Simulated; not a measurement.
# H4S2, PBE0: a self-consistent calculation at fixed positions

Program: an electronic-structure code (development build), plane waves with its own PAW datasets. The cell is a known structure type with other elements put in, at an estimated volume, with no exact symmetry. It was generated, and needn't be a real material.

## Input

Lengths are in Å, energies in eV and positions fractional. Keys for the starting density, mixing and convergence are left out.

```yaml
crystal:
  lattice:
    - [-2.89463076, 5.94865551, 2.97349728]
    - [2.70276617, -0.03509056, 2.85181381]
    - [2.74024831, 2.93342287, -0.0725727]
  atoms:
    - { symbol: H, position: [0.131847, 0.442779, 0.261903] }
    - { symbol: H, position: [0.643633, 0.895024, 0.276412] }
    - { symbol: H, position: [0.351249, 0.155673, 0.820977] }
    - { symbol: H, position: [0.869815, 0.666109, 0.76703] }
    - { symbol: S, position: [0.964144, 0.993322, 0.031224] }
    - { symbol: S, position: [0.504834, 0.505719, 0.98146] }
kpoints:
  mp_grid: { grid: [2, 3, 4], shift: [0, 0, 0] }
magnetization:
  spin_polarized: false
scf:
  occupations: { method: fermi_dirac }
hamiltonian:
  pseudopotentials: { kind: paw }
  xc: pbe0
basis:
  ecutwfc: 420
```

## Result

The hybrid ran on the mesh above. Its free energy and density were then corrected to a 3×5×5 mesh, by adding the change that a PBE run showed between the two meshes.

- Free energy: -1859.3590 eV per cell, -309.8932 eV per atom (its zero depends on the PAW datasets)
- Valence electrons: 16
- k-points at the start of the run: 14
- Spin: not polarised

Electrons near each atom are the smooth valence density's integral over a sphere (radii in Å: H 0.66, S 1.32). The spheres may overlap, only waves up to 11 Å⁻¹ are summed, and the values aren't ionic charges.

| Atom | Electrons |
|---|---|
| H 1 | 0.34 |
| H 2 | 0.36 |
| H 3 | 0.37 |
| H 4 | 0.36 |
| S 5 | 4.86 |
| S 6 | 4.85 |

Long-wave Fourier components of the smooth valence density, as the integral over the cell of the density times exp(-iG·r), in electrons:

| h k l | d, Å | Re | Im |
|---|---|---|---|
| 1 0 0 | 6.794 | -0.04 | 1.26 |
| 1 0 1 | 3.544 | -0.03 | -0.37 |
| 0 1 0 | 3.469 | -0.05 | 0.44 |
| 2 0 0 | 3.397 | 5.43 | 1.20 |
| 0 0 1 | 3.359 | 6.03 | -0.26 |
| 0 1 1 | 3.312 | 0.12 | -0.81 |
| 1 -1 0 | 3.298 | 5.87 | 0.53 |
| 1 1 1 | 3.245 | 5.75 | 0.37 |
| 2 0 1 | 2.962 | 2.96 | 1.25 |
| 1 1 0 | 2.916 | 2.87 | 1.07 |
| 1 -1 -1 | 2.767 | 2.58 | -0.29 |
| 1 0 -1 | 2.664 | -0.22 | 0.88 |
| 2 1 1 | 2.652 | -0.10 | 0.56 |
| 2 -1 0 | 2.634 | -0.31 | 0.87 |

This state isn't known to be the ground state.
